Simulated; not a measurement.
# N4H8Na4, a composed functional: a self-consistent calculation at fixed positions

Program: an electronic-structure code (development build), plane waves with its own PAW datasets. The cell is a crystal's, with a point defect. It was generated, and needn't be a real material.

## Input

Lengths are in Å, energies in eV and positions fractional. Keys for the starting density, mixing and convergence are left out.

```yaml
crystal:
  lattice:
    - [-4.586124, -0.028761, 4.117104]
    - [4.54736, -0.021405, 4.07407]
    - [-0.015084, 5.303735, 4.063052]
  atoms:
    - { symbol: "N", position: [0.330061, 0.411533, 0.890873] }
    - { symbol: H, position: [0.299976, 0.217002, 0.109501] }
    - { symbol: H, position: [0.586294, 0.657586, 0.111553] }
    - { symbol: H, position: [0.797346, 0.705332, 0.877511] }
    - { symbol: H, position: [0.415342, 0.835425, 0.61562] }
    - { symbol: H, position: [0.453405, 0.031787, 0.389605] }
    - { symbol: H, position: [0.171019, 0.586623, 0.376813] }
    - { symbol: H, position: [0.978376, 0.562131, 0.605196] }
    - { symbol: "N", position: [0.221634, 0.229211, 0.024631] }
    - { symbol: "N", position: [0.767643, 0.76985, 0.987045] }
    - { symbol: H, position: [0.506749, 0.015161, 0.496505] }
    - { symbol: "N", position: [0.002023, 0.49371, 0.491826] }
    - { symbol: Na, position: [0.852168, 0.843721, 0.289816] }
    - { symbol: Na, position: [0.143448, 0.156736, 0.69919] }
    - { symbol: Na, position: [0.886111, 0.393123, 0.215005] }
    - { symbol: Na, position: [0.594177, 0.108, 0.786568] }
kpoints:
  mp_grid: { grid: [4, 4, 4], shift: [0.5, 0.5, 0.5] }
magnetization:
  spin_polarized: false
scf:
  occupations: { method: fermi_dirac }
  lower_state_search: "off"
hamiltonian:
  pseudopotentials: { kind: paw }
  xc: { exchange: r2scan, correlation: pbesol }
basis:
  ecutwfc: 500
```

## Result

- Free energy: -7627.4361 eV per cell, -476.7148 eV per atom (its zero depends on the PAW datasets)
- Energy extrapolated to zero smearing: -7627.4196 eV per cell
- Valence electrons: 64
- k-points at the start of the run: 32
- Spin: not polarised

Electrons near each atom are the smooth valence density's integral over a sphere (radii in Å: N 1.02, H 0.66, Na 1.40). The spheres may overlap, only waves up to 11 Å⁻¹ are summed, and the values aren't ionic charges.

| Atom | Electrons |
|---|---|
| N 1 | 6.12 |
| H 2 | 1.35 |
| H 3 | 0.98 |
| H 4 | 1.16 |
| H 5 | 0.67 |
| H 6 | 0.72 |
| H 7 | 1.15 |
| H 8 | 1.06 |
| N 9 | 6.54 |
| N 10 | 5.35 |
| H 11 | 0.77 |
| N 12 | 5.40 |
| Na 13 | 8.28 |
| Na 14 | 8.25 |
| Na 15 | 8.27 |
| Na 16 | 8.23 |

Long-wave Fourier components of the smooth valence density, as its integral over the cell times exp(-iG·r), in electrons:

| h k l | d, Å | Re | Im |
|---|---|---|---|
| 1 0 0 | 5.335 | 10.8 | 5.24 |
| 0 0 1 | 5.329 | 5.39 | 1.62 |
| 0 1 0 | 5.292 | 1.63 | -10.0 |
| 1 0 1 | 5.288 | 5.71 | -11.5 |
| 0 1 1 | 5.256 | 11.1 | 5.88 |
| 1 -1 0 | 4.567 | 6.25 | 1.41 |
| 1 1 1 | 4.095 | -4.98 | 3.10 |
| 1 -1 -1 | 3.470 | 13.3 | -0.74 |
| 1 -1 1 | 3.465 | 8.81 | 2.47 |
| 1 1 0 | 3.266 | -22.0 | 2.46 |
| 1 1 2 | 3.228 | -23.5 | -0.41 |
| 1 0 -1 | 3.087 | -17.1 | 12.2 |
| 0 1 -1 | 3.077 | -10.4 | -10.8 |
| 2 0 1 | 3.063 | 9.92 | 2.90 |

This state isn't known to be the ground state.
